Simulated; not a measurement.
# Fe2Ge2Er, r2SCAN: a self-consistent calculation at fixed positions

Program: an electronic-structure code (development build), plane waves with its own PAW datasets. The cell is strained, with displaced atoms. It was generated, and needn't be a real material.

## Input

Lengths are in Å, energies in eV and positions fractional. Keys for the starting density, mixing and convergence are left out.

```yaml
crystal:
  lattice:
    - [0.002743, 4.083675, 0.094837]
    - [3.709171, 0.002743, -0.036199]
    - [1.903909, 1.917584, -5.131935]
  atoms:
    - { symbol: Fe, position: [0.755479, 0.239698, 0.477552] }
    - { symbol: Fe, position: [0.281049, 0.78526, 0.491366] }
    - { symbol: Ge, position: [0.2962, 0.360364, 0.242033] }
    - { symbol: Ge, position: [0.633176, 0.600183, 0.72751] }
    - { symbol: Er, position: [0.053611, 0.982801, 0.966955] }
kpoints:
  mp_grid: { grid: [5, 5, 4], shift: [0.5, 0.0, 0.5] }
magnetization:
  spin_polarized: false
scf:
  occupations: { method: fermi_dirac, width: 0.1376 }
  lower_state_search: standard
hamiltonian:
  pseudopotentials: { kind: paw }
  xc: r2scan
basis:
  ecutwfc: 500
```

## Result

- Free energy: -29674.2631 eV per cell, -5934.8526 eV per atom (its zero depends on the PAW datasets)
- Energy extrapolated to zero smearing: -29673.8639 eV per cell
- Valence electrons: 82
- k-points at the start of the run: 50
- Spin: not polarised

Electrons near each atom are the smooth valence density's integral over a sphere (radii in Å: Fe 1.40, Ge 1.40, Er 1.40). The spheres may overlap, only waves up to 11 Å⁻¹ are summed, and the values aren't ionic charges.

| Atom | Electrons |
|---|---|
| Fe 1 | 16.23 |
| Fe 2 | 16.22 |
| Ge 3 | 13.70 |
| Ge 4 | 13.58 |
| Er 5 | 20.08 |

Long-wave Fourier components of the smooth valence density, as its integral over the cell times exp(-iG·r), in electrons:

| h k l | d, Å | Re | Im |
|---|---|---|---|
| 0 0 1 | 5.156 | -11.1 | 0.97 |
| 1 0 0 | 3.857 | 3.19 | -7.70 |
| 1 0 1 | 3.734 | 1.99 | -7.97 |
| 0 1 1 | 3.511 | -2.87 | 1.89 |
| 0 1 0 | 3.469 | 4.14 | -0.45 |
| 1 1 1 | 2.747 | 9.08 | 9.52 |
| 1 -1 0 | 2.741 | 8.06 | -3.38 |
| 1 0 -1 | 2.693 | 28.5 | -5.13 |
| 0 0 2 | 2.578 | 14.8 | 5.89 |
| 1 0 2 | 2.569 | 18.7 | 4.76 |
| 0 1 2 | 2.546 | 29.0 | 11.3 |
| 0 1 -1 | 2.497 | 22.9 | -0.53 |
| 1 -1 -1 | 2.468 | 24.0 | -10.3 |
| 1 1 0 | 2.443 | 27.4 | -7.99 |

This state isn't known to be the ground state.
